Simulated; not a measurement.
# Mo4S8Ge, PBE: a self-consistent calculation at fixed positions

Program: an electronic-structure code (development build), plane waves with its own PAW datasets. The cell is a known structure type with other elements put in, at an estimated volume. It was generated, and needn't be a real material.

## Input

Lengths are in Å, energies in eV and positions fractional. Keys for the starting density, mixing and convergence are left out.

```yaml
crystal:
  lattice:
    - [0.0, 6.924209, 0.0]
    - [3.490788, -3.462105, 4.917063]
    - [3.490788, 3.462105, -4.917063]
  atoms:
    - { symbol: Mo, position: [0.707, 0.901, 0.099] }
    - { symbol: Mo, position: [0.095, 0.901, 0.099] }
    - { symbol: Mo, position: [0.1, 0.889, 0.689] }
    - { symbol: Mo, position: [0.1, 0.311, 0.111] }
    - { symbol: S, position: [0.404, 0.142, 0.858] }
    - { symbol: S, position: [0.88, 0.142, 0.858] }
    - { symbol: S, position: [0.865, 0.15, 0.42] }
    - { symbol: S, position: [0.865, 0.58, 0.85] }
    - { symbol: S, position: [0.918, 0.64, 0.36] }
    - { symbol: S, position: [0.362, 0.64, 0.36] }
    - { symbol: S, position: [0.368, 0.641, 0.905] }
    - { symbol: S, position: [0.368, 0.095, 0.359] }
    - { symbol: Ge, position: [0.5, 0.5, 0.5] }
kpoints:
  mp_grid: { grid: [3, 3, 3], shift: [0.0, 0.0, 0.0] }
magnetization:
  spin_polarized: false
scf:
  occupations: { method: fermi_dirac }
  lower_state_search: "off"
hamiltonian:
  pseudopotentials: { kind: paw }
  xc: pbe
basis:
  ecutwfc: 420
```

## Result

- Free energy: -31344.3581 eV per cell, -2411.1045 eV per atom (its zero depends on the PAW datasets)
- Energy extrapolated to zero smearing: -31344.2796 eV per cell
- Valence electrons: 118
- k-points at the start of the run: 8
- Spin: not polarised

Electrons near each atom are the smooth valence density's integral over a sphere (radii in Å: Mo 1.40, S 1.32, Ge 1.40). The spheres may overlap, only waves up to 11 Å⁻¹ are summed, and the values aren't ionic charges.

| Atom | Electrons |
|---|---|
| Mo 1 | 12.80 |
| Mo 2 | 12.80 |
| Mo 3 | 12.87 |
| Mo 4 | 12.87 |
| S 5 | 5.50 |
| S 6 | 5.50 |
| S 7 | 5.47 |
| S 8 | 5.47 |
| S 9 | 5.40 |
| S 10 | 5.40 |
| S 11 | 5.37 |
| S 12 | 5.37 |
| Ge 13 | 13.01 |

Long-wave Fourier components of the smooth valence density, as its integral over the cell times exp(-iG·r), in electrons:

| h k l | d, Å | Re | Im |
|---|---|---|---|
| 0 0 1 | 5.693 | 10.8 | -9.52 |
| 0 1 0 | 5.693 | 10.8 | 9.52 |
| 1 0 0 | 5.662 | 13.6 | -9.49 |
| 1 -1 1 | 5.662 | 13.6 | 9.49 |
| 0 1 -1 | 4.917 | 20.3 | 0.15 |
| 1 0 1 | 4.916 | 19.4 | 0.00 |
| 1 -1 0 | 4.916 | 19.4 | 0.00 |
| 0 1 1 | 3.491 | 13.2 | 0.00 |
| 1 0 -1 | 3.477 | 14.2 | 0.98 |
| 1 1 0 | 3.477 | 14.2 | 0.98 |
| 1 -2 1 | 3.477 | 14.2 | -0.98 |
| 1 -1 2 | 3.477 | 14.2 | -0.98 |
| 2 -1 1 | 3.462 | 15.0 | 0.00 |
| 1 0 2 | 2.971 | -15.5 | -10.7 |

This state isn't known to be the ground state.
